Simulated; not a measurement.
# C2Se2O4Hg2, a composed functional: a self-consistent calculation at fixed positions

Program: an electronic-structure code (development build), plane waves with its own PAW datasets. The cell is a known structure type with other elements put in, at an estimated volume, with no exact symmetry. It was generated, and needn't be a real material.

## Input

Lengths are in Å, energies in eV and positions fractional. Keys for the starting density, mixing and convergence are left out.

```yaml
crystal:
  lattice:
    - [2.85741989, 2.78010476, -0.07092934]
    - [2.81740079, -2.73961041, 0.08798906]
    - [0.79366424, 0.25979167, -8.73845015]
  atoms:
    - { symbol: C, position: [0.647166, 0.374485, 0.504089] }
    - { symbol: C, position: [0.341168, 0.613259, 0.493304] }
    - { symbol: Se, position: [0.282735, 0.276373, 0.865759] }
    - { symbol: Se, position: [0.698513, 0.709604, 0.119844] }
    - { symbol: O, position: [0.786841, 0.364994, 0.619251] }
    - { symbol: O, position: [0.69557, 0.243409, 0.387808] }
    - { symbol: O, position: [0.249129, 0.658443, 0.380349] }
    - { symbol: O, position: [0.341373, 0.764946, 0.62597] }
    - { symbol: Hg, position: [0.760287, 0.75384, 0.768225] }
    - { symbol: Hg, position: [0.222519, 0.270466, 0.215595] }
kpoints:
  mp_grid: { grid: [5, 5, 2], shift: [0.0, 0.5, 0.5] }
magnetization:
  spin_polarized: false
scf:
  occupations: { method: fermi_dirac }
  lower_state_search: "off"
hamiltonian:
  pseudopotentials: { kind: paw }
  xc: { exchange: { rpw86: 0.29, rpbe: 0.71 }, correlation: lda }
basis:
  ecutwfc: 420
```

## Result

- Free energy: -41742.8853 eV per cell, -4174.2885 eV per atom (its zero depends on the PAW datasets)
- Energy extrapolated to zero smearing: -41742.7882 eV per cell
- Valence electrons: 104
- k-points at the start of the run: 25
- Spin: not polarised

Electrons near each atom are the smooth valence density's integral over a sphere (radii in Å: C 1.06, Se 1.40, O 0.95, Hg 1.40). The spheres may overlap, only waves up to 11 Å⁻¹ are summed, and the values aren't ionic charges.

| Atom | Electrons |
|---|---|
| C 1 | 6.46 |
| C 2 | 6.23 |
| Se 3 | 14.82 |
| Se 4 | 14.87 |
| O 5 | 6.18 |
| O 6 | 6.20 |
| O 7 | 6.31 |
| O 8 | 5.96 |
| Hg 9 | 18.68 |
| Hg 10 | 18.57 |

Long-wave Fourier components of the smooth valence density, as its integral over the cell times exp(-iG·r), in electrons:

| h k l | d, Å | Re | Im |
|---|---|---|---|
| 0 0 1 | 8.730 | 3.05 | 1.59 |
| 0 0 2 | 4.365 | -22.9 | -3.09 |
| 1 0 0 | 3.965 | -9.45 | 0.09 |
| 0 1 0 | 3.929 | -16.1 | 0.12 |
| 1 0 1 | 3.758 | -10.8 | -2.08 |
| 0 1 1 | 3.608 | -8.62 | 1.95 |
| 0 1 -1 | 3.557 | 15.8 | -3.13 |
| 1 0 -1 | 3.478 | 12.9 | -0.56 |
| 1 0 2 | 3.097 | 8.56 | 2.01 |
| 0 1 2 | 2.948 | 12.2 | 1.99 |
| 0 0 3 | 2.910 | -20.2 | -4.63 |
| 0 1 -2 | 2.893 | -16.6 | -1.78 |
| 1 1 0 | 2.826 | -24.7 | -3.27 |
| 1 0 -2 | 2.796 | -18.3 | 1.08 |

This state isn't known to be the ground state.
